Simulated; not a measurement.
# Se4TiZr, r2SCAN: a self-consistent calculation at fixed positions

Program: an electronic-structure code (development build), plane waves with its own PAW datasets. The cell is strained, with displaced atoms. It was generated, and needn't be a real material.

## Input

Lengths are in Å, energies in eV and positions fractional. Keys for the starting density, mixing and convergence are left out.

```yaml
crystal:
  lattice:
    - [5.916546, 0.051021, -0.068045]
    - [0.030688, 3.835359, -0.009225]
    - [-0.06916, -0.015589, 6.116539]
  atoms:
    - { symbol: Se, position: [0.244547, 0.988459, 0.326852] }
    - { symbol: Se, position: [0.769946, 0.993944, 0.675707] }
    - { symbol: Ti, position: [0.968228, 0.989206, 0.059763] }
    - { symbol: Se, position: [0.253161, 0.496548, 0.847551] }
    - { symbol: Se, position: [0.75763, 0.544562, 0.110143] }
    - { symbol: Zr, position: [0.027655, 0.488573, 0.509635] }
kpoints:
  mp_grid: { grid: [3, 5, 3], shift: [0.0, 0.5, 0.0] }
magnetization:
  spin_polarized: false
scf:
  occupations: { method: fermi_dirac }
  lower_state_search: "off"
hamiltonian:
  pseudopotentials: { kind: paw }
  xc: r2scan
basis:
  ecutwfc: 500
```

## Result

- Free energy: -28618.5330 eV per cell, -4769.7555 eV per atom (its zero depends on the PAW datasets)
- Energy extrapolated to zero smearing: -28618.5246 eV per cell
- Valence electrons: 88
- k-points at the start of the run: 23
- Spin: not polarised

Electrons near each atom are the smooth valence density's integral over a sphere (radii in Å: Se 1.40, Ti 1.40, Zr 1.40). The spheres may overlap, only waves up to 11 Å⁻¹ are summed, and the values aren't ionic charges.

| Atom | Electrons |
|---|---|
| Se 1 | 15.36 |
| Se 2 | 15.17 |
| Ti 3 | 11.29 |
| Se 4 | 15.13 |
| Se 5 | 15.35 |
| Zr 6 | 10.14 |

Long-wave Fourier components of the smooth valence density, as its integral over the cell times exp(-iG·r), in electrons:

| h k l | d, Å | Re | Im |
|---|---|---|---|
| 0 0 1 | 6.115 | 6.07 | -0.37 |
| 1 0 0 | 5.915 | 22.1 | 0.21 |
| 1 0 -1 | 4.301 | 3.08 | 8.10 |
| 1 0 1 | 4.204 | -3.62 | 3.40 |
| 0 1 0 | 3.835 | 1.59 | 4.65 |
| 0 1 -1 | 3.256 | -14.9 | 8.15 |
| 1 1 0 | 3.242 | -0.47 | 3.37 |
| 0 1 1 | 3.242 | -9.27 | -2.78 |
| 1 -1 0 | 3.194 | 5.97 | 2.63 |
| 0 0 2 | 3.058 | -3.33 | -6.10 |
| 2 0 0 | 2.957 | -30.7 | 4.19 |
| 1 1 -1 | 2.884 | 41.5 | 0.52 |
| 1 1 1 | 2.845 | -25.0 | -1.12 |
| 1 -1 -1 | 2.841 | 46.7 | 0.07 |

This state isn't known to be the ground state.
